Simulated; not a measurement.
# KAuF6Tl2Pr6, PBE: a self-consistent calculation at fixed positions

Program: an electronic-structure code (development build), plane waves with its own PAW datasets. The cell is a stack of two films. It was generated, and needn't be a real material.

## Input

Lengths are in Å, energies in eV and positions fractional. Keys for the starting density, mixing and convergence are left out.

```yaml
crystal:
  lattice:
    - [4.798497, 0.044365, 0.091075]
    - [-0.28942, 5.025372, -0.0198]
    - [0.277089, -0.041178, 14.76607]
  atoms:
    - { symbol: K, position: [0.830752, 0.028491, 0.211626] }
    - { symbol: Au, position: [0.41373, 0.665452, 0.052819] }
    - { symbol: F, position: [0.660505, 0.578785, 0.143654] }
    - { symbol: F, position: [0.669326, 0.914975, 0.058173] }
    - { symbol: F, position: [0.293007, 0.843678, 0.150924] }
    - { symbol: F, position: [0.126739, 0.351905, 0.057136] }
    - { symbol: F, position: [0.002019, 0.619569, 0.297718] }
    - { symbol: F, position: [0.322139, 0.243461, 0.291317] }
    - { symbol: Tl, position: [0.83161, 0.171009, 0.409572] }
    - { symbol: Tl, position: [0.861048, 0.152107, 0.746419] }
    - { symbol: Pr, position: [0.814676, 0.708962, 0.576825] }
    - { symbol: Pr, position: [0.808695, 0.64746, 0.900753] }
    - { symbol: Pr, position: [0.272825, 0.215112, 0.570209] }
    - { symbol: Pr, position: [0.295652, 0.195507, 0.887015] }
    - { symbol: Pr, position: [0.277648, 0.762035, 0.414935] }
    - { symbol: Pr, position: [0.323329, 0.684383, 0.737473] }
kpoints:
  mp_grid: { grid: [4, 4, 2], shift: [0.0, 0.5, 0.0] }
magnetization:
  spin_polarized: false
scf:
  occupations: { method: fermi_dirac }
  lower_state_search: "off"
hamiltonian:
  pseudopotentials: { kind: paw }
  xc: pbe
basis:
  ecutwfc: 420
```

## Result

- Free energy: -84026.6090 eV per cell, -5251.6631 eV per atom (its zero depends on the PAW datasets)
- Energy extrapolated to zero smearing: -84025.4738 eV per cell
- Valence electrons: 174
- k-points at the start of the run: 16
- Spin: not polarised

Electrons near each atom are the smooth valence density's integral over a sphere (radii in Å: K 1.40, Au 1.40, F 0.96, Tl 1.40, Pr 1.40). The spheres may overlap, only waves up to 11 Å⁻¹ are summed, and the values aren't ionic charges.

| Atom | Electrons |
|---|---|
| K 1 | 7.88 |
| Au 2 | 19.18 |
| F 3 | 6.76 |
| F 4 | 6.90 |
| F 5 | 6.84 |
| F 6 | 6.64 |
| F 7 | 6.63 |
| F 8 | 6.58 |
| Tl 9 | 11.31 |
| Tl 10 | 11.47 |
| Pr 11 | 10.56 |
| Pr 12 | 10.50 |
| Pr 13 | 10.56 |
| Pr 14 | 10.50 |
| Pr 15 | 10.45 |
| Pr 16 | 10.56 |

Long-wave Fourier components of the smooth valence density, as its integral over the cell times exp(-iG·r), in electrons:

| h k l | d, Å | Re | Im |
|---|---|---|---|
| 0 0 1 | 14.758 | 11.8 | -5.52 |
| 0 0 2 | 7.379 | 7.32 | -7.76 |
| 0 1 0 | 5.028 | -1.16 | 15.8 |
| 0 0 3 | 4.919 | 0.37 | -18.4 |
| 1 0 0 | 4.791 | -1.21 | -9.18 |
| 0 1 -1 | 4.768 | -18.4 | 15.6 |
| 0 1 1 | 4.750 | -2.79 | 13.6 |
| 1 0 1 | 4.607 | -19.9 | 0.96 |
| 1 0 -1 | 4.507 | -16.6 | -5.11 |
| 0 1 -2 | 4.167 | -24.7 | 7.00 |
| 0 1 2 | 4.143 | 9.54 | 13.3 |
| 1 0 2 | 4.088 | -12.0 | 9.47 |
| 1 0 -2 | 3.951 | -12.5 | -18.2 |
| 0 0 4 | 3.689 | -7.14 | -16.2 |

This state isn't known to be the ground state.
